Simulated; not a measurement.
# PtF6Zn, a composed functional: a self-consistent calculation at fixed positions

Program: an electronic-structure code (development build), plane waves with its own PAW datasets. The cell is disordered. It was generated, and needn't be a real material.

## Input

Lengths are in Å, energies in eV and positions fractional. Keys for the starting density, mixing and convergence are left out.

```yaml
crystal:
  lattice:
    - [4.783469, -0.634835, 0.270014]
    - [0.978009, 5.196587, 0.277555]
    - [0.426028, 0.037413, 3.967126]
  atoms:
    - { symbol: Pt, position: [0.799481, 0.757665, 0.627366] }
    - { symbol: F, position: [0.024478, 0.981852, 0.062525] }
    - { symbol: F, position: [0.538136, 0.56072, 0.200774] }
    - { symbol: F, position: [0.640517, 0.114449, 0.031092] }
    - { symbol: F, position: [0.832525, 0.271527, 0.598154] }
    - { symbol: F, position: [0.275046, 0.720945, 0.834763] }
    - { symbol: F, position: [0.105858, 0.480115, 0.196988] }
    - { symbol: Zn, position: [0.340408, 0.182799, 0.581372] }
kpoints:
  mp_grid: { grid: [4, 4, 5], shift: [0.0, 0.5, 0.5] }
magnetization:
  spin_polarized: false
scf:
  occupations: { method: fermi_dirac, width: 0.0162 }
  lower_state_search: "off"
hamiltonian:
  pseudopotentials: { kind: paw }
  xc: { exchange: r2scan, correlation: pbe }
basis:
  ecutwfc: 500
```

## Result

- Free energy: -20701.9702 eV per cell, -2587.7463 eV per atom (its zero depends on the PAW datasets)
- Energy extrapolated to zero smearing: -20701.9630 eV per cell
- Valence electrons: 72
- k-points at the start of the run: 40
- Spin: not polarised

Electrons near each atom are the smooth valence density's integral over a sphere (radii in Å: Pt 1.40, F 0.96, Zn 1.40). The spheres may overlap, only waves up to 11 Å⁻¹ are summed, and the values aren't ionic charges.

| Atom | Electrons |
|---|---|
| Pt 1 | 16.10 |
| F 2 | 6.57 |
| F 3 | 6.56 |
| F 4 | 6.58 |
| F 5 | 6.57 |
| F 6 | 6.54 |
| F 7 | 6.52 |
| Zn 8 | 10.37 |

Long-wave Fourier components of the smooth valence density, as the integral over the cell of the density times exp(-iG·r), in electrons:

| h k l | d, Å | Re | Im |
|---|---|---|---|
| 0 1 0 | 5.272 | 1.68 | 3.51 |
| 1 0 0 | 4.766 | 2.21 | 6.10 |
| 0 0 1 | 3.928 | -3.59 | 7.41 |
| 1 1 0 | 3.617 | -4.07 | 7.36 |
| 1 -1 0 | 3.460 | 7.00 | -2.01 |
| 1 0 1 | 3.294 | -3.61 | -4.65 |
| 0 1 1 | 3.266 | -2.49 | 11.7 |
| 0 1 -1 | 3.045 | 7.24 | -4.31 |
| 1 1 1 | 2.917 | 17.1 | -1.89 |
| 1 0 -1 | 2.823 | 3.58 | -5.16 |
| 1 -1 1 | 2.685 | -2.64 | 7.19 |
| 0 2 0 | 2.636 | -10.1 | -11.4 |
| 1 -1 -1 | 2.516 | -14.2 | 7.83 |
| 1 1 -1 | 2.462 | 16.4 | 8.63 |

This state isn't known to be the ground state.
